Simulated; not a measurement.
# SiN, r2SCANh: a self-consistent calculation at fixed positions

Program: an electronic-structure code (development build), plane waves with its own PAW datasets. The cell is a known structure type with other elements put in, at an estimated volume. It was generated, and needn't be a real material.

## Input

Lengths are in Å, energies in eV and positions fractional. Keys for the starting density, mixing and convergence are left out.

```yaml
crystal:
  lattice:
    - [0.0, 1.944683, 1.944683]
    - [1.944683, 0.0, 1.944683]
    - [1.944683, 1.944683, 0.0]
  atoms:
    - { symbol: Si, position: [0.5, 0.5, 0.5] }
    - { symbol: "N", position: [0.0, 0.0, 0.0] }
kpoints:
  mp_grid: { grid: [5, 5, 5], shift: [0, 0, 0] }
magnetization:
  spin_polarized: false
scf:
  occupations: { method: fermi_dirac }
hamiltonian:
  pseudopotentials: { kind: paw }
  xc: r2scanh
basis:
  ecutwfc: 500
```

## Result

The hybrid ran on the mesh above. Its free energy and density were then corrected to a 8×8×8 mesh, by adding the change that an r2SCAN run showed between the two meshes.

- Free energy: -1021.6432 eV per cell, -510.8216 eV per atom (its zero depends on the PAW datasets)
- Valence electrons: 9
- k-points at the start of the run: 10
- Spin: not polarised

Electrons near each atom are the smooth valence density's integral over a sphere (radii in Å: Si 1.40, N 1.02). The spheres may overlap, only waves up to 11 Å⁻¹ are summed, and the values aren't ionic charges.

| Atom | Electrons |
|---|---|
| Si 1 | 5.19 |
| N 2 | 5.40 |

Long-wave Fourier components of the smooth valence density, as its integral over the cell times exp(-iG·r), in electrons:

| h k l | d, Å | Re | Im |
|---|---|---|---|
| 0 1 0 | 2.245 | 2.25 | 0.00 |
| 1 0 0 | 2.245 | 2.25 | 0.00 |
| 0 0 1 | 2.245 | 2.25 | 0.00 |
| 1 1 1 | 2.245 | 2.25 | 0.00 |
| 1 1 0 | 1.945 | 2.09 | 0.00 |
| 0 1 1 | 1.945 | 2.09 | 0.00 |
| 1 0 1 | 1.945 | 2.09 | 0.00 |
| 1 2 1 | 1.375 | 0.57 | 0.00 |
| 1 -1 0 | 1.375 | 0.57 | 0.00 |
| 2 1 1 | 1.375 | 0.57 | 0.00 |
| 0 1 -1 | 1.375 | 0.57 | 0.00 |
| 1 0 -1 | 1.375 | 0.57 | 0.00 |
| 1 1 2 | 1.375 | 0.57 | 0.00 |
| 1 2 0 | 1.173 | 0.50 | 0.00 |

This state isn't known to be the ground state.
